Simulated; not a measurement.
# Sr4O6Ti2, a composed functional: a self-consistent calculation at fixed positions

Program: an electronic-structure code (development build), plane waves with its own PAW datasets. The cell is a known structure type with other elements put in, at an estimated volume. It was generated, and needn't be a real material.

## Input

Lengths are in Å, energies in eV and positions fractional. Keys for the starting density, mixing and convergence are left out.

```yaml
crystal:
  lattice:
    - [2.469751, 2.530368, 0.0]
    - [4.939502, -5.060736, 0.0]
    - [1.563017, 0.0, -11.051491]
  atoms:
    - { symbol: Sr, position: [0.433, 0.2165, 0.728] }
    - { symbol: Sr, position: [0.433, 0.7165, 0.728] }
    - { symbol: Sr, position: [0.567, 0.2835, 0.272] }
    - { symbol: Sr, position: [0.567, 0.7835, 0.272] }
    - { symbol: O, position: [0.0, 0.0, 0.657] }
    - { symbol: O, position: [0.0, 0.5, 0.657] }
    - { symbol: O, position: [0.0, 0.0, 0.343] }
    - { symbol: O, position: [0.0, 0.5, 0.343] }
    - { symbol: Ti, position: [0.0, 0.0, 0.5], spin: 1.0 }
    - { symbol: Ti, position: [0.0, 0.5, 0.5], spin: -1.0 }
    - { symbol: O, position: [0.5, 0.25, 0.5] }
    - { symbol: O, position: [0.5, 0.75, 0.5] }
kpoints:
  mp_grid: { grid: [5, 3, 2], shift: [0.0, 0.0, 0.5] }
magnetization:
  spin_polarized: true
scf:
  occupations: { method: fermi_dirac }
hamiltonian:
  pseudopotentials: { kind: paw }
  xc:
    exchange: { pbe: { weight: 1.0, kappa: 0.717, mu: 0.252 } }
    correlation: pbe
basis:
  ecutwfc: 420
```

## Result

- Free energy: -22688.3860 eV per cell, -1890.6988 eV per atom (its zero depends on the PAW datasets)
- Energy extrapolated to zero smearing: -22688.3131 eV per cell
- Valence electrons: 100
- k-points at the start of the run: 15
- Spin: collinear
- Total spin moment of the cell: about 0.0 μB

Electrons near each atom are the smooth valence density's integral over a sphere (radii in Å: Sr 1.40, O 0.95, Ti 1.40). The spheres may overlap, only waves up to 11 Å⁻¹ are summed, and the values aren't ionic charges. The spin moments are the program's own, from other spheres that don't overlap.

| Atom | Electrons | Spin moment, μB |
|---|---|---|
| Sr 1 | 8.08 | 0.00 |
| Sr 2 | 8.08 | 0.00 |
| Sr 3 | 8.08 | 0.00 |
| Sr 4 | 8.08 | 0.00 |
| O 5 | 5.77 | -0.01 |
| O 6 | 5.77 | 0.01 |
| O 7 | 5.77 | -0.01 |
| O 8 | 5.77 | 0.01 |
| Ti 9 | 11.90 | 0.46 |
| Ti 10 | 11.90 | -0.46 |
| O 11 | 5.57 | 0.00 |
| O 12 | 5.57 | 0.00 |

Long-wave Fourier components of the smooth valence density, as its integral over the cell times exp(-iG·r), in electrons:

| h k l | d, Å | Re | Im |
|---|---|---|---|
| 0 0 1 | 11.052 | -52.7 | 0.00 |
| 0 0 2 | 5.526 | -5.99 | 0.00 |
| 0 0 3 | 3.684 | 3.05 | 0.00 |
| 0 2 0 | 3.517 | 6.20 | 0.00 |
| 1 0 0 | 3.517 | 6.20 | 0.00 |
| 0 2 1 | 3.453 | -5.50 | 0.00 |
| 1 0 1 | 3.453 | -5.50 | 0.00 |
| 0 2 -1 | 3.258 | -22.0 | 0.00 |
| 1 0 -1 | 3.258 | -22.0 | 0.00 |
| 0 2 2 | 3.112 | 13.0 | 0.00 |
| 1 0 2 | 3.112 | 13.0 | 0.00 |
| 0 2 -2 | 2.840 | 15.6 | 0.00 |
| 1 0 -2 | 2.840 | 15.6 | 0.00 |
| 0 0 4 | 2.763 | 24.6 | 0.00 |

This state isn't known to be the ground state.
